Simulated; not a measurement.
# RbCs2Cl6, a composed functional: a self-consistent calculation at fixed positions

Program: an electronic-structure code (development build), plane waves with its own PAW datasets. The cell is a known structure type with other elements put in, at an estimated volume. It was generated, and needn't be a real material.

## Input

Lengths are in Å, energies in eV and positions fractional. Keys for the starting density, mixing and convergence are left out.

```yaml
crystal:
  lattice:
    - [0.0, 5.258689, 5.258689]
    - [5.258689, 0.0, 5.258689]
    - [5.258689, 5.258689, 0.0]
  atoms:
    - { symbol: Rb, position: [0.0, 0.0, 0.0] }
    - { symbol: Cs, position: [0.25, 0.25, 0.25] }
    - { symbol: Cs, position: [0.75, 0.75, 0.75] }
    - { symbol: Cl, position: [0.76, 0.24, 0.24] }
    - { symbol: Cl, position: [0.24, 0.76, 0.24] }
    - { symbol: Cl, position: [0.24, 0.76, 0.76] }
    - { symbol: Cl, position: [0.76, 0.24, 0.76] }
    - { symbol: Cl, position: [0.24, 0.24, 0.76] }
    - { symbol: Cl, position: [0.76, 0.76, 0.24] }
kpoints:
  mp_grid: { grid: [3, 3, 3], shift: [0.0, 0.0, 0.0] }
magnetization:
  spin_polarized: false
scf:
  occupations: { method: fermi_dirac, width: 0.0816 }
  lower_state_search: "off"
hamiltonian:
  pseudopotentials: { kind: paw }
  xc: { exchange: slater, correlation: lda }
basis:
  ecutwfc: 420
```

## Result

- Free energy: -20451.2952 eV per cell, -2272.3661 eV per atom (its zero depends on the PAW datasets)
- Energy extrapolated to zero smearing: -20451.1734 eV per cell
- Valence electrons: 69
- k-points at the start of the run: 4
- Spin: not polarised

Electrons near each atom are the smooth valence density's integral over a sphere (radii in Å: Rb 1.40, Cs 1.40, Cl 1.28). The spheres may overlap, only waves up to 11 Å⁻¹ are summed, and the values aren't ionic charges.

| Atom | Electrons |
|---|---|
| Rb 1 | 7.86 |
| Cs 2 | 6.66 |
| Cs 3 | 6.66 |
| Cl 4 | 6.07 |
| Cl 5 | 6.07 |
| Cl 6 | 6.07 |
| Cl 7 | 6.07 |
| Cl 8 | 6.07 |
| Cl 9 | 6.07 |

Long-wave Fourier components of the smooth valence density, as its integral over the cell times exp(-iG·r), in electrons:

| h k l | d, Å | Re | Im |
|---|---|---|---|
| 0 0 1 | 6.072 | 9.38 | 0.00 |
| 0 1 0 | 6.072 | 9.38 | 0.00 |
| 1 0 0 | 6.072 | 9.38 | 0.00 |
| 1 1 1 | 6.072 | 9.38 | 0.00 |
| 0 1 1 | 5.259 | 5.97 | 0.00 |
| 1 0 1 | 5.259 | 5.97 | 0.00 |
| 1 1 0 | 5.259 | 5.97 | 0.00 |
| 0 1 -1 | 3.719 | 4.88 | 0.00 |
| 1 0 -1 | 3.719 | 4.88 | 0.00 |
| 1 1 2 | 3.719 | 4.88 | 0.00 |
| 1 2 1 | 3.719 | 4.88 | 0.00 |
| 1 -1 0 | 3.719 | 4.88 | 0.00 |
| 2 1 1 | 3.719 | 4.88 | 0.00 |
| 1 1 -1 | 3.171 | 3.91 | 0.00 |

This state isn't known to be the ground state.
